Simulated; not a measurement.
# S2O8Co2, r2SCAN: a self-consistent calculation at fixed positions

Program: an electronic-structure code (development build), plane waves with its own PAW datasets. The cell is disordered. It was generated, and needn't be a real material.

## Input

Lengths are in Å, energies in eV and positions fractional. Keys for the starting density, mixing and convergence are left out.

```yaml
crystal:
  lattice:
    - [6.407527, -0.752656, 0.271101]
    - [-0.317107, 7.244466, 0.488682]
    - [0.019553, -0.70544, 6.558143]
  atoms:
    - { symbol: S, position: [0.623978, 0.161601, 0.530158] }
    - { symbol: S, position: [0.990072, 0.540108, 0.214162] }
    - { symbol: O, position: [0.681229, 0.388182, 0.920124] }
    - { symbol: O, position: [0.773084, 0.055023, 0.943445] }
    - { symbol: Co, position: [0.229271, 0.138963, 0.186241] }
    - { symbol: Co, position: [0.520446, 0.716655, 0.176142] }
    - { symbol: O, position: [0.98354, 0.442793, 0.641684] }
    - { symbol: O, position: [0.366881, 0.433223, 0.716546] }
    - { symbol: O, position: [0.877, 0.85327, 0.479087] }
    - { symbol: O, position: [0.521965, 0.78743, 0.702973] }
    - { symbol: O, position: [0.946553, 0.757624, 0.851753] }
    - { symbol: O, position: [0.110539, 0.108335, 0.697019] }
kpoints:
  mp_grid: { grid: [3, 3, 3], shift: [0.0, 0.5, 0.5] }
magnetization:
  spin_polarized: false
scf:
  occupations: { method: fermi_dirac }
  lower_state_search: "off"
hamiltonian:
  pseudopotentials: { kind: paw }
  xc: r2scan
basis:
  ecutwfc: 500
```

## Result

- Free energy: -16560.5148 eV per cell, -1380.0429 eV per atom (its zero depends on the PAW datasets)
- Energy extrapolated to zero smearing: -16559.9365 eV per cell
- Valence electrons: 94
- k-points at the start of the run: 14
- Spin: not polarised

Electrons near each atom are the smooth valence density's integral over a sphere (radii in Å: S 1.32, O 0.95, Co 1.39). The spheres may overlap, only waves up to 11 Å⁻¹ are summed, and the values aren't ionic charges.

| Atom | Electrons |
|---|---|
| S 1 | 4.52 |
| S 2 | 4.61 |
| O 3 | 5.08 |
| O 4 | 5.08 |
| Co 5 | 15.43 |
| Co 6 | 15.41 |
| O 7 | 5.04 |
| O 8 | 5.06 |
| O 9 | 5.09 |
| O 10 | 5.07 |
| O 11 | 5.05 |
| O 12 | 5.05 |

Long-wave Fourier components of the smooth valence density, as the integral over the cell of the density times exp(-iG·r), in electrons:

| h k l | d, Å | Re | Im |
|---|---|---|---|
| 0 1 0 | 7.175 | 4.50 | 2.59 |
| 0 0 1 | 6.582 | 9.03 | -2.72 |
| 1 0 0 | 6.369 | -3.45 | 0.48 |
| 1 -1 0 | 5.177 | 18.4 | 6.78 |
| 0 1 -1 | 4.928 | -4.75 | 6.66 |
| 0 1 1 | 4.776 | 4.16 | -4.33 |
| 1 0 1 | 4.700 | -17.2 | 9.05 |
| 1 0 -1 | 4.463 | 4.46 | -8.23 |
| 1 1 0 | 4.434 | -10.4 | -15.0 |
| 1 -1 1 | 4.203 | 4.50 | -8.07 |
| 1 -1 -1 | 3.947 | 3.37 | 6.72 |
| 1 1 1 | 3.706 | -14.8 | 0.55 |
| 1 1 -1 | 3.650 | 22.5 | -19.2 |
| 0 2 0 | 3.587 | -11.3 | -12.2 |

This state isn't known to be the ground state. Spin polarisation was switched off, and a magnetic state may lie much lower.
